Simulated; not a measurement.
# La2Fe2As2O2, r2SCAN: a self-consistent calculation at fixed positions

Program: an electronic-structure code (development build), plane waves with its own PAW datasets. The cell matches entry 4107570 of the Crystallography Open Database, at 0.999 times its volume per atom.

## Input

Lengths are in Å, energies in eV and positions fractional. Keys for the starting density, mixing and convergence are left out.

```yaml
crystal:
  lattice:
    - [4.03408992, 0.0, 0.0]
    - [0.0, 4.03408992, 0.0]
    - [0.0, 0.0, 8.73821388]
  atoms:
    - { symbol: La, position: [0.25, 0.25, 0.14154] }
    - { symbol: La, position: [0.75, 0.75, 0.85846] }
    - { symbol: Fe, position: [0.75, 0.25, 0.5] }
    - { symbol: Fe, position: [0.25, 0.75, 0.5] }
    - { symbol: As, position: [0.25, 0.25, 0.6512] }
    - { symbol: As, position: [0.75, 0.75, 0.3488] }
    - { symbol: O, position: [0.75, 0.25, 0.0] }
    - { symbol: O, position: [0.25, 0.75, 0.0] }
kpoints:
  mp_grid: { grid: [5, 5, 2], shift: [0.5, 0.5, 0.5] }
magnetization:
  spin_polarized: true
scf:
  occupations: { method: fermi_dirac }
hamiltonian:
  pseudopotentials: { kind: paw }
  xc: r2scan
basis:
  ecutwfc: 500
```

## Result

- Free energy: -32377.9114 eV per cell, -4047.2389 eV per atom (its zero depends on the PAW datasets)
- Energy extrapolated to zero smearing: -32377.8462 eV per cell
- Valence electrons: 96
- k-points at the start of the run: 25 (the crystal's symmetry wasn't imposed)
- Spin: collinear
- Total spin moment of the cell: about 0.0 μB

Electrons near each atom are the smooth valence density's integral over a sphere (radii in Å: La 1.40, Fe 1.40, As 1.40, O 0.95). The spheres may overlap, only waves up to 11 Å⁻¹ are summed, and the values aren't ionic charges. The spin moments are the program's own, from other spheres that don't overlap.

| Atom | Electrons | Spin moment, μB |
|---|---|---|
| La 1 | 8.28 | 0.00 |
| La 2 | 8.28 | 0.00 |
| Fe 3 | 15.68 | -2.69 |
| Fe 4 | 15.68 | 2.69 |
| As 5 | 14.41 | 0.00 |
| As 6 | 14.41 | 0.00 |
| O 7 | 5.76 | 0.01 |
| O 8 | 5.76 | -0.01 |

Long-wave Fourier components of the smooth valence density, as its integral over the cell times exp(-iG·r), in electrons:

| h k l | d, Å | Re | Im |
|---|---|---|---|
| 0 0 1 | 8.738 | -23.4 | 0.00 |
| 0 0 2 | 4.369 | 27.1 | 0.00 |
| 0 1 1 | 3.663 | 10.2 | 0.00 |
| 0 1 -1 | 3.663 | -10.2 | 0.00 |
| 1 0 1 | 3.663 | 10.2 | 0.00 |
| 1 0 -1 | 3.663 | -10.2 | 0.00 |
| 0 1 2 | 2.964 | -26.7 | 0.00 |
| 0 1 -2 | 2.964 | 26.7 | 0.00 |
| 1 0 2 | 2.964 | -26.7 | 0.00 |
| 1 0 -2 | 2.964 | 26.7 | 0.00 |
| 0 0 3 | 2.913 | -1.23 | 0.00 |
| 1 1 0 | 2.853 | 4.11 | 0.00 |
| 1 -1 0 | 2.853 | -4.11 | 0.00 |
| 1 1 1 | 2.712 | -6.20 | 0.00 |

This state isn't known to be the ground state.
